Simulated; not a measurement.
# Np2Ir4, PBE: a self-consistent calculation at fixed positions

Program: an electronic-structure code (development build), plane waves with its own PAW datasets. The cell matches entry 1523574 of the Crystallography Open Database, at 1.020 times its volume per atom.

## Input

Lengths are in Å, energies in eV and positions fractional. Keys for the starting density, mixing and convergence are left out.

```yaml
crystal:
  lattice:
    - [0.0, 3.76630407, 3.76630407]
    - [3.76630407, 0.0, 3.76630407]
    - [3.76630407, 3.76630407, 0.0]
  atoms:
    - { symbol: Np, position: [0.0, 0.0, 0.0], spin: -2.71 }
    - { symbol: Np, position: [0.25, 0.25, 0.25], spin: -2.71 }
    - { symbol: Ir, position: [0.625, 0.625, 0.625], spin: 0.52 }
    - { symbol: Ir, position: [0.125, 0.625, 0.625], spin: -0.52 }
    - { symbol: Ir, position: [0.625, 0.625, 0.125], spin: -0.52 }
    - { symbol: Ir, position: [0.625, 0.125, 0.625], spin: 0.52 }
kpoints:
  mp_grid: { grid: [4, 4, 4], shift: [0.0, 0.0, 0.0] }
magnetization:
  spin_polarized: true
scf:
  occupations: { method: methfessel_paxton, width: 0.2584 }
  lower_state_search: "off"
hamiltonian:
  pseudopotentials: { kind: paw }
  xc: pbe
basis:
  ecutwfc: 420
```

## Result

- Free energy: -76873.3612 eV per cell, -12812.2269 eV per atom (its zero depends on the PAW datasets)
- Valence electrons: 98
- Spin: collinear
- Total spin moment of the cell: about -6.9 μB

Electrons near each atom are the smooth valence density's integral over a sphere (radii in Å: Np 1.40, Ir 1.40). The spheres may overlap, only waves up to 11 Å⁻¹ are summed, and the values aren't ionic charges. The spin moments are the program's own, from other spheres that don't overlap.

| Atom | Electrons | Spin moment, μB |
|---|---|---|
| Np 1 | 12.18 | -3.43 |
| Np 2 | 12.18 | -3.43 |
| Ir 3 | 16.20 | 0.19 |
| Ir 4 | 16.20 | 0.19 |
| Ir 5 | 16.20 | 0.19 |
| Ir 6 | 16.20 | 0.19 |

Long-wave Fourier components of the smooth valence density, as the integral over the cell of the density times exp(-iG·r), in electrons:

| h k l | d, Å | Re | Im |
|---|---|---|---|
| 0 0 1 | 4.349 | -8.62 | 8.62 |
| 0 1 0 | 4.349 | -8.62 | 8.62 |
| 1 0 0 | 4.349 | -8.62 | 8.62 |
| 1 1 1 | 4.349 | -8.62 | -8.62 |
| 0 1 -1 | 2.663 | 10.6 | 0.00 |
| 1 0 -1 | 2.663 | 10.6 | 0.00 |
| 1 1 2 | 2.663 | 10.6 | 0.00 |
| 1 2 1 | 2.663 | 10.6 | 0.00 |
| 1 -1 0 | 2.663 | 10.6 | 0.00 |
| 2 1 1 | 2.663 | 10.6 | 0.00 |
| 0 1 2 | 2.271 | 13.9 | 13.9 |
| 0 2 1 | 2.271 | 13.9 | 13.9 |
| 1 0 2 | 2.271 | 13.9 | 13.9 |
| 1 1 -1 | 2.271 | 13.9 | -13.9 |

This state isn't known to be the ground state. An open f shell has many self-consistent states, and a run often ends in a higher one.
